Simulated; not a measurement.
# Cr2Nb2O8, PBE: a self-consistent calculation at fixed positions

Program: an electronic-structure code (development build), plane waves with its own PAW datasets. The cell is a known structure type with other elements put in, at an estimated volume. It was generated, and needn't be a real material.

## Input

Lengths are in Å, energies in eV and positions fractional. Keys for the starting density, mixing and convergence are left out.

```yaml
crystal:
  lattice:
    - [0.0, 3.76281354, 0.0]
    - [6.14064013, -1.88140677, 0.0]
    - [1.98195833, 0.0, -6.24791619]
  atoms:
    - { symbol: Cr, position: [0.1947, 0.3894, 0.2012] }
    - { symbol: Cr, position: [0.8053, 0.6106, 0.7988] }
    - { symbol: Nb, position: [0.1023, 0.2046, 0.7709] }
    - { symbol: Nb, position: [0.8977, 0.7954, 0.2291] }
    - { symbol: O, position: [0.262, 0.524, 0.854] }
    - { symbol: O, position: [0.738, 0.476, 0.146] }
    - { symbol: O, position: [0.362, 0.724, 0.201] }
    - { symbol: O, position: [0.638, 0.276, 0.799] }
    - { symbol: O, position: [0.058, 0.116, 0.131] }
    - { symbol: O, position: [0.942, 0.884, 0.869] }
    - { symbol: O, position: [0.135, 0.27, 0.489] }
    - { symbol: O, position: [0.865, 0.73, 0.511] }
kpoints:
  mp_grid: { grid: [5, 3, 3], shift: [0.0, 0.0, 0.0] }
magnetization:
  spin_polarized: true
scf:
  occupations: { method: fermi_dirac, width: 0.082 }
hamiltonian:
  pseudopotentials: { kind: paw }
  xc: pbe
basis:
  ecutwfc: 420
```

## Result

- Free energy: -20407.8161 eV per cell, -1700.6513 eV per atom (its zero depends on the PAW datasets)
- Energy extrapolated to zero smearing: -20407.8149 eV per cell
- Valence electrons: 102
- k-points at the start of the run: 23
- Spin: collinear
- Total spin moment of the cell: about 6.0 μB

Electrons near each atom are the smooth valence density's integral over a sphere (radii in Å: Cr 1.40, Nb 1.40, O 0.95). The spheres may overlap, only waves up to 11 Å⁻¹ are summed, and the values aren't ionic charges. The spin moments are the program's own, from other spheres that don't overlap.

| Atom | Electrons | Spin moment, μB |
|---|---|---|
| Cr 1 | 14.39 | 2.13 |
| Cr 2 | 14.39 | 2.13 |
| Nb 3 | 12.42 | 0.07 |
| Nb 4 | 12.42 | 0.07 |
| O 5 | 5.75 | 0.01 |
| O 6 | 5.75 | 0.01 |
| O 7 | 5.83 | 0.01 |
| O 8 | 5.83 | 0.01 |
| O 9 | 5.83 | 0.00 |
| O 10 | 5.83 | 0.00 |
| O 11 | 5.85 | -0.01 |
| O 12 | 5.85 | -0.01 |

Long-wave Fourier components of the smooth valence density, as the integral over the cell of the density times exp(-iG·r), in electrons:

| h k l | d, Å | Re | Im |
|---|---|---|---|
| 0 0 1 | 6.248 | 17.0 | 0.00 |
| 0 1 0 | 5.853 | -18.8 | 0.00 |
| 0 1 1 | 5.112 | 2.29 | 0.00 |
| 0 1 -1 | 3.744 | -9.73 | 0.00 |
| 1 0 0 | 3.582 | 28.1 | 0.00 |
| 1 -1 0 | 3.582 | 28.1 | 0.00 |
| 1 0 1 | 3.240 | -10.2 | 0.00 |
| 1 -1 -1 | 3.240 | -10.2 | 0.00 |
| 0 1 2 | 3.185 | 5.63 | 0.00 |
| 0 0 2 | 3.124 | -30.3 | 0.00 |
| 0 2 1 | 3.025 | 29.2 | 0.00 |
| 1 0 -1 | 2.991 | 11.8 | 0.00 |
| 1 -1 1 | 2.991 | 11.8 | 0.00 |
| 0 2 0 | 2.927 | -15.2 | 0.00 |

This state isn't known to be the ground state.
